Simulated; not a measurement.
# SrCoO2, HSE06: a self-consistent calculation at fixed positions

Program: an electronic-structure code (development build), plane waves with its own PAW datasets. The cell is a known structure type with other elements put in, then strained and with its atoms displaced. It was generated, and needn't be a real material.

## Input

Lengths are in Å, energies in eV and positions fractional. Keys for the starting density, mixing and convergence are left out.

```yaml
crystal:
  lattice:
    - [4.000314, 0.015291, 0.007934]
    - [0.015291, 4.021229, -0.000266]
    - [0.00684, -0.00023, 3.471263]
  atoms:
    - { symbol: Sr, position: [0.485203, 0.482012, 0.50125] }
    - { symbol: Co, position: [0.008703, 0.003007, 0.017224] }
    - { symbol: O, position: [0.469459, 0.980981, 0.984987] }
    - { symbol: O, position: [0.005322, 0.493614, 0.996774] }
kpoints:
  mp_grid: { grid: [3, 3, 4], shift: [0, 0, 0] }
magnetization:
  spin_polarized: false
scf:
  occupations: { method: fermi_dirac }
hamiltonian:
  pseudopotentials: { kind: paw }
  xc: hse06
basis:
  ecutwfc: 420
```

## Result

The hybrid ran on the mesh above. Its free energy and density were then corrected to a 5×5×5 mesh, by adding the change that a PBE run showed between the two meshes.

- Free energy: -9806.6196 eV per cell, -2451.6549 eV per atom (its zero depends on the PAW datasets)
- Valence electrons: 39
- k-points at the start of the run: 19
- Spin: not polarised

Electrons near each atom are the smooth valence density's integral over a sphere (radii in Å: Sr 1.40, Co 1.39, O 0.95). The spheres may overlap, only waves up to 11 Å⁻¹ are summed, and the values aren't ionic charges.

| Atom | Electrons |
|---|---|
| Sr 1 | 8.08 |
| Co 2 | 16.80 |
| O 3 | 5.67 |
| O 4 | 5.69 |

Long-wave Fourier components of the smooth valence density, as its integral over the cell times exp(-iG·r), in electrons:

| h k l | d, Å | Re | Im |
|---|---|---|---|
| 0 1 0 | 4.021 | 7.73 | -0.56 |
| 1 0 0 | 4.000 | 8.01 | -2.54 |
| 0 0 1 | 3.471 | 17.6 | -0.83 |
| 1 1 0 | 2.847 | 7.91 | -1.42 |
| 1 -1 0 | 2.825 | 7.80 | -0.54 |
| 0 1 -1 | 2.628 | 15.4 | 1.53 |
| 0 1 1 | 2.627 | 15.3 | -0.45 |
| 1 0 1 | 2.627 | 15.5 | -2.77 |
| 1 0 -1 | 2.617 | 15.4 | 0.39 |
| 1 1 1 | 2.204 | 0.78 | -3.91 |
| 1 1 -1 | 2.198 | 0.79 | -0.96 |
| 1 -1 1 | 2.194 | 0.60 | -1.79 |
| 1 -1 -1 | 2.188 | 0.68 | 1.18 |
| 0 2 0 | 2.011 | 17.9 | 1.11 |

This state isn't known to be the ground state.
